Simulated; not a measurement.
# Ca4Al8Ge8Bi6O6Te6, a composed functional: a self-consistent calculation at fixed positions

Program: an electronic-structure code (development build), plane waves with its own PAW datasets. The cell is a stack of two films. It was generated, and needn't be a real material.

## Input

Lengths are in Å, energies in eV and positions fractional. Keys for the starting density, mixing and convergence are left out.

```yaml
crystal:
  lattice:
    - [4.262143, -0.007129, 0.005863]
    - [0.012044, -7.121394, -0.010755]
    - [0.039002, 0.042354, 28.331489]
  atoms:
    - { symbol: Ca, position: [0.702076, 0.819811, 0.025138] }
    - { symbol: Ca, position: [0.19642, 0.816185, 0.154179] }
    - { symbol: Ca, position: [0.616552, 0.812401, 0.27838] }
    - { symbol: Ca, position: [0.151284, 0.824748, 0.403403] }
    - { symbol: Al, position: [0.655391, 0.475575, 0.109549] }
    - { symbol: Al, position: [0.188956, 0.444704, 0.240146] }
    - { symbol: Al, position: [0.675742, 0.47459, 0.36609] }
    - { symbol: Al, position: [0.149904, 0.452448, 0.496003] }
    - { symbol: Al, position: [0.152344, 0.209217, 0.071357] }
    - { symbol: Al, position: [0.654571, 0.212671, 0.194335] }
    - { symbol: Al, position: [0.188568, 0.196245, 0.321058] }
    - { symbol: Al, position: [0.683548, 0.194769, 0.453506] }
    - { symbol: Ge, position: [0.690953, 0.079357, 0.105836] }
    - { symbol: Ge, position: [0.189139, 0.086616, 0.235521] }
    - { symbol: Ge, position: [0.64471, 0.095716, 0.366914] }
    - { symbol: Ge, position: [0.190053, 0.092453, 0.493222] }
    - { symbol: Ge, position: [0.186037, 0.583034, 0.06453] }
    - { symbol: Ge, position: [0.688217, 0.564514, 0.197032] }
    - { symbol: Ge, position: [0.173248, 0.551383, 0.325554] }
    - { symbol: Ge, position: [0.645627, 0.572926, 0.453397] }
    - { symbol: Bi, position: [0.670077, 0.970633, 0.576315] }
    - { symbol: Bi, position: [0.715587, 0.988533, 0.733199] }
    - { symbol: Bi, position: [0.660485, 0.984954, 0.875943] }
    - { symbol: Bi, position: [0.204624, 0.565395, 0.647483] }
    - { symbol: Bi, position: [0.206536, 0.546866, 0.799906] }
    - { symbol: Bi, position: [0.197107, 0.57185, 0.952009] }
    - { symbol: O, position: [0.663209, 0.774623, 0.647599] }
    - { symbol: O, position: [0.701299, 0.77448, 0.806526] }
    - { symbol: O, position: [0.670258, 0.767163, 0.954647] }
    - { symbol: O, position: [0.181085, 0.775605, 0.57259] }
    - { symbol: O, position: [0.175402, 0.793583, 0.725371] }
    - { symbol: O, position: [0.170489, 0.789415, 0.878645] }
    - { symbol: Te, position: [0.710439, 0.430766, 0.580932] }
    - { symbol: Te, position: [0.684899, 0.436313, 0.728875] }
    - { symbol: Te, position: [0.676257, 0.410007, 0.879341] }
    - { symbol: Te, position: [0.178262, 0.132572, 0.647461] }
    - { symbol: Te, position: [0.210638, 0.140566, 0.801816] }
    - { symbol: Te, position: [0.181879, 0.147825, 0.956221] }
kpoints:
  mp_grid: { grid: [4, 3, 1], shift: [0.5, 0.5, 0.5] }
magnetization:
  spin_polarized: false
scf:
  occupations: { method: fermi_dirac }
  lower_state_search: "off"
hamiltonian:
  pseudopotentials: { kind: paw }
  xc: { exchange: r2scan, correlation: pbe }
basis:
  ecutwfc: 500
```

## Result

- Free energy: -165858.0522 eV per cell, -4364.6856 eV per atom (its zero depends on the PAW datasets)
- Energy extrapolated to zero smearing: -165857.7722 eV per cell
- Valence electrons: 398
- k-points at the start of the run: 6
- Spin: not polarised

Electrons near each atom are the smooth valence density's integral over a sphere (radii in Å: Ca 1.40, Al 1.40, Ge 1.40, Bi 1.40, O 0.95, Te 1.40). The spheres may overlap, only waves up to 11 Å⁻¹ are summed, and the values aren't ionic charges.

| Atom | Electrons |
|---|---|
| Ca 1 | 8.65 |
| Ca 2 | 8.40 |
| Ca 3 | 8.39 |
| Ca 4 | 8.40 |
| Al 5 | 2.00 |
| Al 6 | 2.11 |
| Al 7 | 2.10 |
| Al 8 | 1.88 |
| Al 9 | 1.93 |
| Al 10 | 2.06 |
| Al 11 | 2.10 |
| Al 12 | 2.08 |
| Ge 13 | 13.16 |
| Ge 14 | 13.23 |
| Ge 15 | 13.15 |
| Ge 16 | 12.98 |
| Ge 17 | 13.12 |
| Ge 18 | 13.26 |
| Ge 19 | 13.30 |
| Ge 20 | 13.05 |
| Bi 21 | 12.49 |
| Bi 22 | 12.50 |
| Bi 23 | 12.51 |
| Bi 24 | 12.54 |
| Bi 25 | 12.55 |
| Bi 26 | 12.56 |
| O 27 | 5.50 |
| O 28 | 5.50 |
| O 29 | 5.62 |
| O 30 | 5.48 |
| O 31 | 5.48 |
| O 32 | 5.48 |
| Te 33 | 14.07 |
| Te 34 | 14.10 |
| Te 35 | 14.09 |
| Te 36 | 14.05 |
| Te 37 | 14.18 |
| Te 38 | 14.07 |

Long-wave Fourier components of the smooth valence density, as its integral over the cell times exp(-iG·r), in electrons:

| h k l | d, Å | Re | Im |
|---|---|---|---|
| 0 0 1 | 28.331 | 3.57 | 45.6 |
| 0 0 2 | 14.166 | -17.2 | 3.37 |
| 0 0 3 | 9.444 | 2.00 | 13.4 |
| 0 1 0 | 7.121 | 3.39 | 16.0 |
| 0 0 4 | 7.083 | -17.1 | 1.32 |
| 0 1 -1 | 6.911 | -13.4 | 11.8 |
| 0 1 1 | 6.902 | 6.09 | 5.24 |
| 0 1 -2 | 6.370 | -3.74 | 3.90 |
| 0 1 2 | 6.355 | 5.77 | 2.07 |
| 0 1 -3 | 5.694 | -12.6 | 10.2 |
| 0 1 3 | 5.678 | -3.82 | 10.6 |
| 0 0 5 | 5.666 | 8.81 | 3.55 |
| 0 1 -4 | 5.029 | -0.66 | 3.99 |
| 0 1 4 | 5.014 | -2.70 | -2.63 |

This state isn't known to be the ground state.
